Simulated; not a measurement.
# In2Co3S2, a composed functional: a self-consistent calculation at fixed positions

Program: an electronic-structure code (development build), plane waves with its own PAW datasets. The cell is strained, with displaced atoms. It was generated, and needn't be a real material.

## Input

Lengths are in Å, energies in eV and positions fractional. Keys for the starting density, mixing and convergence are left out.

```yaml
crystal:
  lattice:
    - [-0.060709, -3.095833, 4.376309]
    - [2.750912, -1.624274, -4.397278]
    - [2.98478, 1.620378, 4.318143]
  atoms:
    - { symbol: In, position: [0.000664, 0.999755, 0.008874] }
    - { symbol: Co, position: [0.975263, 0.492014, 0.511341] }
    - { symbol: Co, position: [0.50178, 0.998093, 0.512458] }
    - { symbol: Co, position: [0.98562, 0.006926, 0.510198] }
    - { symbol: S, position: [0.726907, 0.284403, 0.84883] }
    - { symbol: S, position: [0.279867, 0.730468, 0.165962] }
    - { symbol: In, position: [0.497963, 0.490498, 0.491837] }
kpoints:
  mp_grid: { grid: [4, 4, 4], shift: [0.0, 0.0, 0.0] }
magnetization:
  spin_polarized: false
scf:
  occupations: { method: fermi_dirac }
  lower_state_search: "off"
hamiltonian:
  pseudopotentials: { kind: paw }
  xc: { exchange: { rpw86: 0.89, b88: 0.11 }, correlation: lyp }
basis:
  ecutwfc: 420
```

## Result

- Free energy: -28565.3521 eV per cell, -4080.7646 eV per atom (its zero depends on the PAW datasets)
- Energy extrapolated to zero smearing: -28565.2544 eV per cell
- Valence electrons: 89
- k-points at the start of the run: 36
- Spin: not polarised

Electrons near each atom are the smooth valence density's integral over a sphere (radii in Å: In 1.40, Co 1.39, S 1.32). The spheres may overlap, only waves up to 11 Å⁻¹ are summed, and the values aren't ionic charges.

| Atom | Electrons |
|---|---|
| In 1 | 11.42 |
| Co 2 | 16.96 |
| Co 3 | 16.91 |
| Co 4 | 16.92 |
| S 5 | 5.59 |
| S 6 | 5.45 |
| In 7 | 11.54 |

Long-wave Fourier components of the smooth valence density, as its integral over the cell times exp(-iG·r), in electrons:

| h k l | d, Å | Re | Im |
|---|---|---|---|
| 0 0 1 | 4.661 | -39.9 | 1.88 |
| 0 1 0 | 4.531 | 13.4 | -1.71 |
| 1 0 0 | 4.428 | 13.1 | 3.62 |
| 1 -1 1 | 4.364 | 12.6 | -2.59 |
| 1 -1 0 | 3.958 | -2.84 | 0.09 |
| 1 0 1 | 3.873 | -2.60 | -2.35 |
| 0 1 -1 | 3.842 | -2.63 | 0.77 |
| 0 1 1 | 2.866 | 5.72 | 1.98 |
| 1 0 -1 | 2.802 | 5.82 | -3.66 |
| 1 -1 2 | 2.740 | 5.01 | 2.07 |
| 1 1 0 | 2.716 | 6.31 | -1.74 |
| 1 -2 1 | 2.714 | 6.06 | -3.23 |
| 2 -1 1 | 2.679 | 5.90 | 1.16 |
| 1 -1 -1 | 2.445 | 8.36 | 1.08 |

This state isn't known to be the ground state.
